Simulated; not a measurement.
# F2Ba2O2Pd, PBEsol with spin-orbit coupling: a self-consistent calculation at fixed positions

Program: an electronic-structure code (development build), plane waves with its own PAW datasets. The cell matches entry 7117865 of the Crystallography Open Database, at 1.040 times its volume per atom.

## Input

Lengths are in Å, energies in eV and positions fractional. Keys for the starting density, mixing and convergence are left out.

```yaml
crystal:
  lattice:
    - [0.0, 4.193741, 0.0]
    - [4.193741, 0.0, 0.0]
    - [2.09687, 2.09687, -7.114458]
  atoms:
    - { symbol: F, position: [0.75, 0.25, 0.5] }
    - { symbol: F, position: [0.25, 0.75, 0.5] }
    - { symbol: Ba, position: [0.3652, 0.3652, 0.2696] }
    - { symbol: Ba, position: [0.6348, 0.6348, 0.7304] }
    - { symbol: O, position: [0.5, 0.0, 0.0] }
    - { symbol: O, position: [0.0, 0.5, 0.0] }
    - { symbol: Pd, position: [0.0, 0.0, 0.0], spin: 1, spin_axis: [0.27205, 0.27205, -0.92303] }
kpoints:
  mp_grid: { grid: [5, 5, 3], shift: [0.5, 0.5, 0.5] }
magnetization:
  noncollinear: true
  spin_orbit: true
scf:
  occupations: { method: methfessel_paxton, width: 0.2776 }
hamiltonian:
  pseudopotentials: { kind: paw_fr }
  xc: pbesol
basis:
  ecutwfc: 420
```

## Result

- Free energy: -21373.0374 eV per cell, -3053.2911 eV per atom (its zero depends on the PAW datasets)
- Energy extrapolated to zero smearing: -21373.0354 eV per cell
- Valence electrons: 64
- k-points at the start of the run: 24
- Spin: spinor wavefunctions, with every site's spin moment under 0.01 μB

Electrons near each atom are the smooth valence density's integral over a sphere (radii in Å: F 0.96, Ba 1.40, O 0.95, Pd 1.40). The spheres may overlap, only waves up to 11 Å⁻¹ are summed, and the values aren't ionic charges.

| Atom | Electrons |
|---|---|
| F 1 | 6.69 |
| F 2 | 6.69 |
| Ba 3 | 7.39 |
| Ba 4 | 7.39 |
| O 5 | 5.57 |
| O 6 | 5.57 |
| Pd 7 | 17.31 |

Long-wave Fourier components of the smooth valence density, as its integral over the cell times exp(-iG·r), in electrons:

| h k l | d, Å | Re | Im |
|---|---|---|---|
| 0 0 1 | 7.114 | 12.5 | 0.00 |
| 0 1 0 | 4.023 | 6.78 | 0.00 |
| 1 0 0 | 4.023 | 6.78 | 0.00 |
| 0 1 1 | 4.023 | 6.78 | 0.00 |
| 1 0 1 | 4.023 | 6.78 | 0.00 |
| 0 0 2 | 3.557 | 26.0 | 0.00 |
| 0 1 -1 | 3.142 | 18.1 | 0.00 |
| 1 0 -1 | 3.142 | 18.1 | 0.00 |
| 0 1 2 | 3.142 | 18.1 | 0.00 |
| 1 0 2 | 3.142 | 18.1 | 0.00 |
| 1 -1 0 | 2.965 | -1.66 | 0.00 |
| 1 1 1 | 2.965 | -1.66 | 0.00 |
| 1 1 0 | 2.737 | 12.1 | 0.00 |
| 1 -1 1 | 2.737 | 12.1 | 0.00 |

This state isn't known to be the ground state.
